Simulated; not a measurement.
# Sb2Te2U2, r2SCAN with spin-orbit coupling: a self-consistent calculation at fixed positions

Program: an electronic-structure code (development build), plane waves with its own PAW datasets. The cell matches entry 1537528 of the Crystallography Open Database, at 1.034 times its volume per atom.

## Input

Lengths are in Å, energies in eV and positions fractional. Keys for the starting density, mixing and convergence are left out.

```yaml
crystal:
  lattice:
    - [4.367653, 0.0, 0.0]
    - [0.0, 4.367653, 0.0]
    - [0.0, 0.0, 9.160086]
  atoms:
    - { symbol: Sb, position: [0.0, 0.0, 0.0] }
    - { symbol: Sb, position: [0.5, 0.5, 0.0] }
    - { symbol: Te, position: [0.0, 0.5, 0.6289] }
    - { symbol: Te, position: [0.5, 0.0, 0.3711] }
    - { symbol: U, position: [0.0, 0.5, 0.2685] }
    - { symbol: U, position: [0.5, 0.0, 0.7315] }
kpoints:
  mp_grid: { grid: [4, 4, 2], shift: [0.5, 0.5, 0.5] }
magnetization:
  noncollinear: true
  spin_orbit: true
scf:
  occupations: { method: methfessel_paxton, width: 0.0134 }
hamiltonian:
  pseudopotentials: { kind: paw_fr }
  xc: r2scan
basis:
  ecutwfc: 500
```

## Result

- Free energy: -55086.0006 eV per cell, -9181.0001 eV per atom (its zero depends on the PAW datasets)
- Energy extrapolated to zero smearing: -55086.0009 eV per cell
- Valence electrons: 90
- k-points at the start of the run: 3
- Spin: spinor wavefunctions, with every site's spin moment under 0.01 μB

Electrons near each atom are the smooth valence density's integral over a sphere (radii in Å: Sb 1.40, Te 1.40, U 1.40). The spheres may overlap, only waves up to 11 Å⁻¹ are summed, and the values aren't ionic charges.

| Atom | Electrons |
|---|---|
| Sb 1 | 13.18 |
| Sb 2 | 13.18 |
| Te 3 | 14.23 |
| Te 4 | 14.23 |
| U 5 | 10.76 |
| U 6 | 10.76 |

Long-wave Fourier components of the smooth valence density, as the integral over the cell of the density times exp(-iG·r), in electrons:

| h k l | d, Å | Re | Im |
|---|---|---|---|
| 0 0 1 | 9.160 | 4.53 | 0.00 |
| 0 0 2 | 4.580 | 4.53 | 0.00 |
| 0 1 1 | 3.942 | 0.00 | -1.17 |
| 0 1 -1 | 3.942 | 0.00 | 1.17 |
| 1 0 1 | 3.942 | 0.00 | 1.17 |
| 1 0 -1 | 3.942 | 0.00 | -1.17 |
| 0 1 2 | 3.161 | 0.00 | 17.1 |
| 0 1 -2 | 3.161 | 0.00 | -17.1 |
| 1 0 2 | 3.161 | 0.00 | -17.1 |
| 1 0 -2 | 3.161 | 0.00 | 17.1 |
| 1 1 0 | 3.088 | -12.4 | 0.00 |
| 1 -1 0 | 3.088 | -12.4 | 0.00 |
| 0 0 3 | 3.053 | 36.1 | 0.00 |
| 1 1 1 | 2.926 | 31.3 | 0.00 |

This state isn't known to be the ground state. An open f shell has many self-consistent states, and a run often ends in a higher one.
